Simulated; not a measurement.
# SmCl2, PBE +U: a self-consistent calculation at fixed positions

Program: an electronic-structure code (development build), plane waves with its own PAW datasets. The cell is a known structure type with other elements put in, at an estimated volume. It was generated, and needn't be a real material.

## Input

Lengths are in Å, energies in eV and positions fractional. Keys for the starting density, mixing and convergence are left out.

```yaml
crystal:
  lattice:
    - [0.0, 3.54107392, 3.54107392]
    - [3.54107392, 0.0, 3.54107392]
    - [3.54107392, 3.54107392, 0.0]
  atoms:
    - { symbol: Sm, position: [0.0, 0.0, 0.0], spin: 6.0 }
    - { symbol: Cl, position: [0.25, 0.25, 0.25] }
    - { symbol: Cl, position: [0.75, 0.75, 0.75] }
kpoints:
  mp_grid: { grid: [5, 5, 5], shift: [0.0, 0.0, 0.0] }
magnetization:
  spin_polarized: true
scf:
  occupations: { method: fermi_dirac }
hamiltonian:
  pseudopotentials: { kind: paw }
  xc: pbe
  hubbard:
    projectors: all-electron-ortho-atomic
    sites: [{ species: Sm, l: f, u_eff: 4.46 }]
basis:
  ecutwfc: 420
```

## Result

- Free energy: -10410.4053 eV per cell, -3470.1351 eV per atom (its zero depends on the PAW datasets)
- Energy extrapolated to zero smearing: -10410.4053 eV per cell
- Valence electrons: 30
- k-points at the start of the run: 10
- Spin: collinear
- Total spin moment of the cell: about 6.0 μB

Electrons near each atom are the smooth valence density's integral over a sphere (radii in Å: Sm 1.40, Cl 1.28). The spheres may overlap, only waves up to 11 Å⁻¹ are summed, and the values aren't ionic charges. The spin moments are the program's own, from other spheres that don't overlap.

| Atom | Electrons | Spin moment, μB |
|---|---|---|
| Sm 1 | 13.72 | 5.90 |
| Cl 2 | 6.24 | -0.01 |
| Cl 3 | 6.24 | -0.01 |

Eigenvalues of the Hubbard occupation matrices (spin up; spin down):

- Sm 1 4f: 0.01 0.99 0.99 0.99 1.00 1.00 1.00; 0.00 0.00 0.00 0.00 0.00 0.00 0.00

Long-wave Fourier components of the smooth valence density, as the integral over the cell of the density times exp(-iG·r), in electrons:

| h k l | d, Å | Re | Im |
|---|---|---|---|
| 0 0 1 | 4.089 | 11.1 | 0.00 |
| 0 1 0 | 4.089 | 11.1 | 0.00 |
| 1 0 0 | 4.089 | 11.1 | 0.00 |
| 1 1 1 | 4.089 | 11.1 | 0.00 |
| 0 1 1 | 3.541 | 1.44 | 0.00 |
| 1 0 1 | 3.541 | 1.44 | 0.00 |
| 1 1 0 | 3.541 | 1.44 | 0.00 |
| 0 1 -1 | 2.504 | 12.5 | 0.00 |
| 1 0 -1 | 2.504 | 12.5 | 0.00 |
| 1 1 2 | 2.504 | 12.5 | 0.00 |
| 1 2 1 | 2.504 | 12.5 | 0.00 |
| 1 -1 0 | 2.504 | 12.5 | 0.00 |
| 2 1 1 | 2.504 | 12.5 | 0.00 |
| 0 1 2 | 2.135 | 5.93 | 0.00 |

This state isn't known to be the ground state. An open f shell has many self-consistent states, and a run often ends in a higher one.
